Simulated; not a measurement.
# Cu2Cl6Cs2, PBE +U: a self-consistent calculation at fixed positions

Program: an electronic-structure code (development build), plane waves with its own PAW datasets. The cell is a known structure type with other elements put in, at an estimated volume. It was generated, and needn't be a real material.

## Input

Lengths are in Å, energies in eV and positions fractional. Keys for the starting density, mixing and convergence are left out.

```yaml
crystal:
  lattice:
    - [0.0, 4.89374694, 4.89374694]
    - [4.89374694, 0.0, 4.89374694]
    - [4.89374694, 4.89374694, 0.0]
  atoms:
    - { symbol: Cu, position: [0.0, 0.0, 0.0], spin: 1.0 }
    - { symbol: Cu, position: [0.5, 0.5, 0.5], spin: -1.0 }
    - { symbol: Cl, position: [0.75, 0.25, 0.25] }
    - { symbol: Cl, position: [0.25, 0.75, 0.75] }
    - { symbol: Cl, position: [0.25, 0.75, 0.25] }
    - { symbol: Cl, position: [0.75, 0.25, 0.75] }
    - { symbol: Cl, position: [0.25, 0.25, 0.75] }
    - { symbol: Cl, position: [0.75, 0.75, 0.25] }
    - { symbol: Cs, position: [0.25, 0.25, 0.25] }
    - { symbol: Cs, position: [0.75, 0.75, 0.75] }
kpoints:
  mp_grid: { grid: [3, 3, 3], shift: [0.0, 0.0, 0.0] }
magnetization:
  spin_polarized: true
scf:
  occupations: { method: gaussian, width: 0.0389 }
  lower_state_search: "off"
hamiltonian:
  pseudopotentials: { kind: paw }
  xc: pbe
  hubbard:
    projectors: all-electron-ortho-atomic
    sites: [{ species: Cu, l: d, u_eff: 6.28 }]
basis:
  ecutwfc: 420
```

## Result

- Free energy: -31077.4846 eV per cell, -3107.7485 eV per atom (its zero depends on the PAW datasets)
- Energy extrapolated to zero smearing: -31077.4824 eV per cell
- Valence electrons: 98
- k-points at the start of the run: 4
- Spin: collinear
- Total spin moment of the cell: about 0.7 μB

Electrons near each atom are the smooth valence density's integral over a sphere (radii in Å: Cu 1.40, Cl 1.28, Cs 1.40). The spheres may overlap, only waves up to 11 Å⁻¹ are summed, and the values aren't ionic charges. The spin moments are the program's own, from other spheres that don't overlap.

| Atom | Electrons | Spin moment, μB |
|---|---|---|
| Cu 1 | 18.36 | 0.13 |
| Cu 2 | 18.36 | 0.13 |
| Cl 3 | 6.20 | 0.06 |
| Cl 4 | 6.20 | 0.06 |
| Cl 5 | 6.20 | 0.06 |
| Cl 6 | 6.20 | 0.06 |
| Cl 7 | 6.20 | 0.06 |
| Cl 8 | 6.20 | 0.06 |
| Cs 9 | 6.70 | 0.00 |
| Cs 10 | 6.70 | 0.00 |

Long-wave Fourier components of the smooth valence density, as the integral over the cell of the density times exp(-iG·r), in electrons:

| h k l | d, Å | Re | Im |
|---|---|---|---|
| 0 1 1 | 4.894 | 33.1 | 0.00 |
| 1 0 1 | 4.894 | 33.1 | 0.00 |
| 1 1 0 | 4.894 | 33.1 | 0.00 |
| 1 1 2 | 3.460 | 30.0 | 0.00 |
| 1 -1 0 | 3.460 | 30.0 | 0.00 |
| 0 1 -1 | 3.460 | 30.0 | 0.00 |
| 1 0 -1 | 3.460 | 30.0 | 0.00 |
| 1 2 1 | 3.460 | 30.0 | 0.00 |
| 2 1 1 | 3.460 | 30.0 | 0.00 |
| 2 2 2 | 2.825 | 3.85 | 0.00 |
| 0 0 2 | 2.825 | 3.85 | 0.00 |
| 0 2 0 | 2.825 | 3.85 | 0.00 |
| 2 0 0 | 2.825 | 3.85 | 0.00 |
| 0 2 2 | 2.447 | 44.2 | 0.00 |

This state isn't known to be the ground state.
